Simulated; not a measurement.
# In2LuZn2, LDA: a self-consistent calculation at fixed positions

Program: an electronic-structure code (development build), plane waves with its own PAW datasets. The cell is a known structure type with other elements put in, at an estimated volume. It was generated, and needn't be a real material.

## Input

Lengths are in Å, energies in eV and positions fractional. Keys for the starting density, mixing and convergence are left out.

```yaml
crystal:
  lattice:
    - [4.359358, 0.0, 0.0]
    - [-2.179679, 3.775319, 0.0]
    - [0.0, 0.0, 6.932008]
  atoms:
    - { symbol: In, position: [0.3333, 0.6667, 0.6415] }
    - { symbol: In, position: [0.6667, 0.3333, 0.3585] }
    - { symbol: Lu, position: [0.0, 0.0, 0.0] }
    - { symbol: Zn, position: [0.3333, 0.6667, 0.25137] }
    - { symbol: Zn, position: [0.6667, 0.3333, 0.74863] }
kpoints:
  mp_grid: { grid: [5, 5, 3], shift: [0.0, 0.0, 0.0] }
magnetization:
  spin_polarized: false
scf:
  occupations: { method: methfessel_paxton, width: 0.0654 }
  lower_state_search: "off"
hamiltonian:
  pseudopotentials: { kind: paw }
  xc: lda
basis:
  ecutwfc: 420
```

## Result

- Free energy: -31900.0778 eV per cell, -6380.0156 eV per atom (its zero depends on the PAW datasets)
- Energy extrapolated to zero smearing: -31900.0776 eV per cell
- Valence electrons: 75
- k-points at the start of the run: 24
- Spin: not polarised

Electrons near each atom are the smooth valence density's integral over a sphere (radii in Å: In 1.40, Lu 1.40, Zn 1.40). The spheres may overlap, only waves up to 11 Å⁻¹ are summed, and the values aren't ionic charges.

| Atom | Electrons |
|---|---|
| In 1 | 11.60 |
| In 2 | 11.60 |
| Lu 3 | 22.71 |
| Zn 4 | 11.46 |
| Zn 5 | 11.46 |

Long-wave Fourier components of the smooth valence density, as its integral over the cell times exp(-iG·r), in electrons:

| h k l | d, Å | Re | Im |
|---|---|---|---|
| 0 0 1 | 6.932 | 8.13 | 0.00 |
| 1 0 0 | 3.775 | 0.76 | 0.00 |
| 0 1 0 | 3.775 | 0.76 | 0.00 |
| 1 -1 0 | 3.775 | 0.74 | 0.00 |
| 0 0 2 | 3.466 | -3.22 | 0.00 |
| 1 0 1 | 3.316 | 18.9 | 0.00 |
| 1 0 -1 | 3.316 | 27.6 | 0.00 |
| 0 1 1 | 3.316 | 27.6 | 0.00 |
| 0 1 -1 | 3.316 | 18.9 | 0.00 |
| 1 -1 1 | 3.316 | 27.6 | 0.00 |
| 1 -1 -1 | 3.316 | 18.9 | 0.00 |
| 0 1 2 | 2.553 | 35.1 | 0.00 |
| 0 1 -2 | 2.553 | 13.7 | 0.00 |
| 1 0 2 | 2.553 | 13.7 | 0.00 |

This state isn't known to be the ground state.
